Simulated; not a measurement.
# ErB6, PBE: a self-consistent calculation at fixed positions

Program: an electronic-structure code (development build), plane waves with its own PAW datasets. The cell is strained, with displaced atoms. It was generated, and needn't be a real material.

## Input

Lengths are in Å, energies in eV and positions fractional. Keys for the starting density, mixing and convergence are left out.

```yaml
crystal:
  lattice:
    - [4.258403, 0.149507, -0.079821]
    - [0.149507, 4.028225, -0.035678]
    - [-0.079821, -0.035678, 4.158454]
  atoms:
    - { symbol: Er, position: [0.999399, 0.013933, 0.001024] }
    - { symbol: B, position: [0.516425, 0.536325, 0.244301] }
    - { symbol: B, position: [0.491475, 0.489522, 0.827997] }
    - { symbol: B, position: [0.174562, 0.504587, 0.484589] }
    - { symbol: B, position: [0.793463, 0.46964, 0.480705] }
    - { symbol: B, position: [0.510533, 0.181493, 0.474089] }
    - { symbol: B, position: [0.499209, 0.806743, 0.529554] }
kpoints:
  mp_grid: { grid: [4, 5, 4], shift: [0.0, 0.0, 0.0] }
magnetization:
  spin_polarized: true
scf:
  occupations: { method: fermi_dirac }
hamiltonian:
  pseudopotentials: { kind: paw }
  xc: pbe
basis:
  ecutwfc: 420
```

## Result

- Free energy: -13024.0148 eV per cell, -1860.5735 eV per atom (its zero depends on the PAW datasets)
- Energy extrapolated to zero smearing: -13023.9363 eV per cell
- Valence electrons: 40
- k-points at the start of the run: 42
- Spin: collinear
- Total spin moment of the cell: about 2.4 μB

Electrons near each atom are the smooth valence density's integral over a sphere (radii in Å: Er 1.40, B 1.15). The spheres may overlap, only waves up to 11 Å⁻¹ are summed, and the values aren't ionic charges. The spin moments are the program's own, from other spheres that don't overlap.

| Atom | Electrons | Spin moment, μB |
|---|---|---|
| Er 1 | 19.85 | 2.40 |
| B 2 | 3.88 | 0.00 |
| B 3 | 3.15 | 0.00 |
| B 4 | 3.27 | 0.00 |
| B 5 | 3.71 | 0.00 |
| B 6 | 3.58 | 0.00 |
| B 7 | 3.71 | 0.00 |

Long-wave Fourier components of the smooth valence density, as its integral over the cell times exp(-iG·r), in electrons:

| h k l | d, Å | Re | Im |
|---|---|---|---|
| 1 0 0 | 4.248 | 10.5 | 0.47 |
| 0 0 1 | 4.156 | 10.1 | -0.77 |
| 0 1 0 | 4.020 | 10.5 | -1.42 |
| 1 1 0 | 3.030 | 15.6 | -1.78 |
| 1 0 -1 | 3.027 | 15.4 | -0.18 |
| 1 0 1 | 2.917 | 15.5 | -0.22 |
| 0 1 -1 | 2.912 | 15.1 | -1.50 |
| 0 1 1 | 2.867 | 14.8 | -0.66 |
| 1 -1 0 | 2.821 | 14.1 | 1.47 |
| 1 1 -1 | 2.494 | 14.7 | -0.68 |
| 1 1 1 | 2.405 | 13.8 | -1.03 |
| 1 -1 -1 | 2.349 | 14.3 | 1.25 |
| 1 -1 1 | 2.319 | 13.7 | 0.92 |
| 2 0 0 | 2.124 | 12.7 | -0.30 |

This state isn't known to be the ground state. An open f shell has many self-consistent states, and a run often ends in a higher one.
